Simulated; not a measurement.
# CaAu2O6, r2SCAN0: a self-consistent calculation at fixed positions

Program: an electronic-structure code (development build), plane waves with its own PAW datasets. The cell is a known structure type with other elements put in, then strained and with its atoms displaced. It was generated, and needn't be a real material.

## Input

Lengths are in Å, energies in eV and positions fractional. Keys for the starting density, mixing and convergence are left out.

```yaml
crystal:
  lattice:
    - [2.564804, 4.407432, -0.011273]
    - [-2.572158, 4.411678, 0.008955]
    - [-0.019496, -0.00129, 4.941349]
  atoms:
    - { symbol: Ca, position: [0.022814, 0.982717, 0.004703] }
    - { symbol: Au, position: [0.317029, 0.361982, 0.462242] }
    - { symbol: Au, position: [0.678226, 0.646235, 0.509774] }
    - { symbol: O, position: [0.601771, 0.377482, 0.276246] }
    - { symbol: O, position: [0.982471, 0.63565, 0.288019] }
    - { symbol: O, position: [0.391305, 0.01035, 0.281049] }
    - { symbol: O, position: [0.993352, 0.377929, 0.733993] }
    - { symbol: O, position: [0.383327, 0.612959, 0.73301] }
    - { symbol: O, position: [0.619115, 0.001147, 0.735307] }
kpoints:
  mp_grid: { grid: [3, 3, 2], shift: [0, 0, 0] }
magnetization:
  spin_polarized: false
scf:
  occupations: { method: cold, width: 0.1025 }
hamiltonian:
  pseudopotentials: { kind: paw }
  xc: r2scan0
basis:
  ecutwfc: 500
```

## Result

The hybrid ran on the mesh above. Its free energy and density were then corrected to a 4×4×4 mesh, by adding the change that an r2SCAN run showed between the two meshes.

- Free energy: -31537.4704 eV per cell, -3504.1634 eV per atom (its zero depends on the PAW datasets)
- Valence electrons: 84
- k-points at the start of the run: 10
- Spin: not polarised

Electrons near each atom are the smooth valence density's integral over a sphere (radii in Å: Ca 1.40, Au 1.40, O 0.95). The spheres may overlap, only waves up to 11 Å⁻¹ are summed, and the values aren't ionic charges.

| Atom | Electrons |
|---|---|
| Ca 1 | 8.45 |
| Au 2 | 19.22 |
| Au 3 | 18.89 |
| O 4 | 5.89 |
| O 5 | 5.91 |
| O 6 | 5.77 |
| O 7 | 5.74 |
| O 8 | 5.74 |
| O 9 | 5.60 |

Long-wave Fourier components of the smooth valence density, as its integral over the cell times exp(-iG·r), in electrons:

| h k l | d, Å | Re | Im |
|---|---|---|---|
| 0 0 1 | 4.941 | -27.3 | -2.52 |
| 0 1 0 | 4.442 | -15.6 | 0.96 |
| 1 0 0 | 4.436 | -10.8 | -0.53 |
| 1 1 0 | 4.410 | -10.9 | 0.98 |
| 0 1 1 | 3.314 | 19.2 | 0.46 |
| 1 0 -1 | 3.312 | 19.8 | -2.22 |
| 0 1 -1 | 3.293 | 24.3 | -0.93 |
| 1 1 -1 | 3.291 | 13.2 | -1.63 |
| 1 0 1 | 3.289 | 13.3 | 0.25 |
| 1 1 1 | 3.289 | 21.9 | 1.02 |
| 1 -1 0 | 2.568 | 13.8 | -1.15 |
| 1 2 0 | 2.553 | 12.0 | -0.35 |
| 2 1 0 | 2.550 | 13.3 | -2.24 |
| 0 0 2 | 2.471 | 0.51 | 5.02 |

This state isn't known to be the ground state.
